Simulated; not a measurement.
# S2Zr2Cs2, PBE: a self-consistent calculation at fixed positions

Program: an electronic-structure code (development build), plane waves with its own PAW datasets. The cell is a known structure type with other elements put in, at an estimated volume. It was generated, and needn't be a real material.

## Input

Lengths are in Å, energies in eV and positions fractional. Keys for the starting density, mixing and convergence are left out.

```yaml
crystal:
  lattice:
    - [4.705757, 0.0, 0.0]
    - [0.0, 4.705757, 0.0]
    - [0.0, 0.0, 7.668207]
  atoms:
    - { symbol: S, position: [0.25, 0.25, 0.21] }
    - { symbol: S, position: [0.75, 0.75, 0.79] }
    - { symbol: Zr, position: [0.75, 0.25, 0.0] }
    - { symbol: Zr, position: [0.25, 0.75, 0.0] }
    - { symbol: Cs, position: [0.25, 0.25, 0.65] }
    - { symbol: Cs, position: [0.75, 0.75, 0.35] }
kpoints:
  mp_grid: { grid: [4, 4, 3], shift: [0.5, 0.5, 0.5] }
magnetization:
  spin_polarized: false
scf:
  occupations: { method: fermi_dirac }
  lower_state_search: "off"
hamiltonian:
  pseudopotentials: { kind: paw }
  xc: pbe
total_charge: 2
basis:
  ecutwfc: 420
```

## Result

- Free energy: -21535.6974 eV per cell, -3589.2829 eV per atom (its zero depends on the PAW datasets)
- Energy extrapolated to zero smearing: -21535.5862 eV per cell
- Valence electrons: 52
- k-points at the start of the run: 6
- Spin: not polarised

Electrons near each atom are the smooth valence density's integral over a sphere (radii in Å: S 1.32, Zr 1.40, Cs 1.40). The spheres may overlap, only waves up to 11 Å⁻¹ are summed, and the values aren't ionic charges.

| Atom | Electrons |
|---|---|
| S 1 | 5.18 |
| S 2 | 5.18 |
| Zr 3 | 9.77 |
| Zr 4 | 9.77 |
| Cs 5 | 6.64 |
| Cs 6 | 6.64 |

Long-wave Fourier components of the smooth valence density, as its integral over the cell times exp(-iG·r), in electrons:

| h k l | d, Å | Re | Im |
|---|---|---|---|
| 0 0 1 | 7.668 | 15.0 | 0.00 |
| 0 1 1 | 4.011 | 0.10 | 0.00 |
| 0 1 -1 | 4.011 | -0.10 | 0.00 |
| 1 0 1 | 4.011 | 0.10 | 0.00 |
| 1 0 -1 | 4.011 | -0.10 | 0.00 |
| 0 0 2 | 3.834 | 5.93 | 0.00 |
| 1 1 0 | 3.328 | -0.46 | 0.00 |
| 1 -1 0 | 3.328 | 0.46 | 0.00 |
| 1 1 1 | 3.053 | 14.2 | 0.00 |
| 1 1 -1 | 3.053 | 14.2 | 0.00 |
| 1 -1 1 | 3.053 | -14.2 | 0.00 |
| 1 -1 -1 | 3.053 | -14.2 | 0.00 |
| 0 1 2 | 2.972 | -8.10 | 0.00 |
| 0 1 -2 | 2.972 | 8.10 | 0.00 |

This state isn't known to be the ground state.
